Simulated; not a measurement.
# Ni2Sn4Nd2, r2SCAN: a self-consistent calculation at fixed positions

Program: an electronic-structure code (development build), plane waves with its own PAW datasets. The cell is a known structure type with other elements put in, at an estimated volume. It was generated, and needn't be a real material.

## Input

Lengths are in Å, energies in eV and positions fractional. Keys for the starting density, mixing and convergence are left out.

```yaml
crystal:
  lattice:
    - [4.429515, 0.0, 0.0]
    - [2.214758, -9.27958, 0.0]
    - [0.0, 0.0, -4.367172]
  atoms:
    - { symbol: Ni, position: [0.416, 0.168, 0.5] }
    - { symbol: Ni, position: [0.584, 0.832, 0.5] }
    - { symbol: Sn, position: [0.0, 0.0, 0.5] }
    - { symbol: Nd, position: [0.136, 0.728, 0.0] }
    - { symbol: Nd, position: [0.864, 0.272, 0.0] }
    - { symbol: Sn, position: [0.288, 0.424, 0.5] }
    - { symbol: Sn, position: [0.712, 0.576, 0.5] }
    - { symbol: Sn, position: [0.5, 0.0, 0.0] }
kpoints:
  mp_grid: { grid: [4, 2, 4], shift: [0.0, 0.5, 0.0] }
magnetization:
  spin_polarized: false
scf:
  occupations: { method: fermi_dirac, width: 0.011 }
  lower_state_search: standard
hamiltonian:
  pseudopotentials: { kind: paw }
  xc: r2scan
basis:
  ecutwfc: 500
```

## Result

- Free energy: -50533.4089 eV per cell, -6316.6761 eV per atom (its zero depends on the PAW datasets)
- Energy extrapolated to zero smearing: -50533.3922 eV per cell
- Valence electrons: 120
- k-points at the start of the run: 16 (the crystal's symmetry wasn't imposed)
- Spin: not polarised

Electrons near each atom are the smooth valence density's integral over a sphere (radii in Å: Ni 1.38, Sn 1.40, Nd 1.40). The spheres may overlap, only waves up to 11 Å⁻¹ are summed, and the values aren't ionic charges.

| Atom | Electrons |
|---|---|
| Ni 1 | 17.77 |
| Ni 2 | 17.77 |
| Sn 3 | 12.39 |
| Nd 4 | 11.49 |
| Nd 5 | 11.49 |
| Sn 6 | 12.57 |
| Sn 7 | 12.57 |
| Sn 8 | 12.40 |

Long-wave Fourier components of the smooth valence density, as its integral over the cell times exp(-iG·r), in electrons:

| h k l | d, Å | Re | Im |
|---|---|---|---|
| 0 1 0 | 9.280 | 16.6 | 0.00 |
| 0 2 0 | 4.640 | -1.06 | 0.00 |
| 0 0 1 | 4.367 | -33.7 | 0.00 |
| 1 1 0 | 4.309 | -19.8 | 0.00 |
| 1 0 0 | 4.309 | -19.8 | 0.00 |
| 0 1 1 | 3.951 | 0.34 | 0.00 |
| 0 1 -1 | 3.951 | 0.34 | 0.00 |
| 1 2 0 | 3.602 | -0.43 | 0.00 |
| 1 -1 0 | 3.602 | -0.43 | 0.00 |
| 0 2 1 | 3.180 | -8.78 | 0.00 |
| 0 2 -1 | 3.180 | -8.79 | 0.00 |
| 0 3 0 | 3.093 | -8.10 | 0.00 |
| 1 1 1 | 3.067 | 19.9 | 0.00 |
| 1 1 -1 | 3.067 | 19.9 | 0.00 |

This state isn't known to be the ground state.
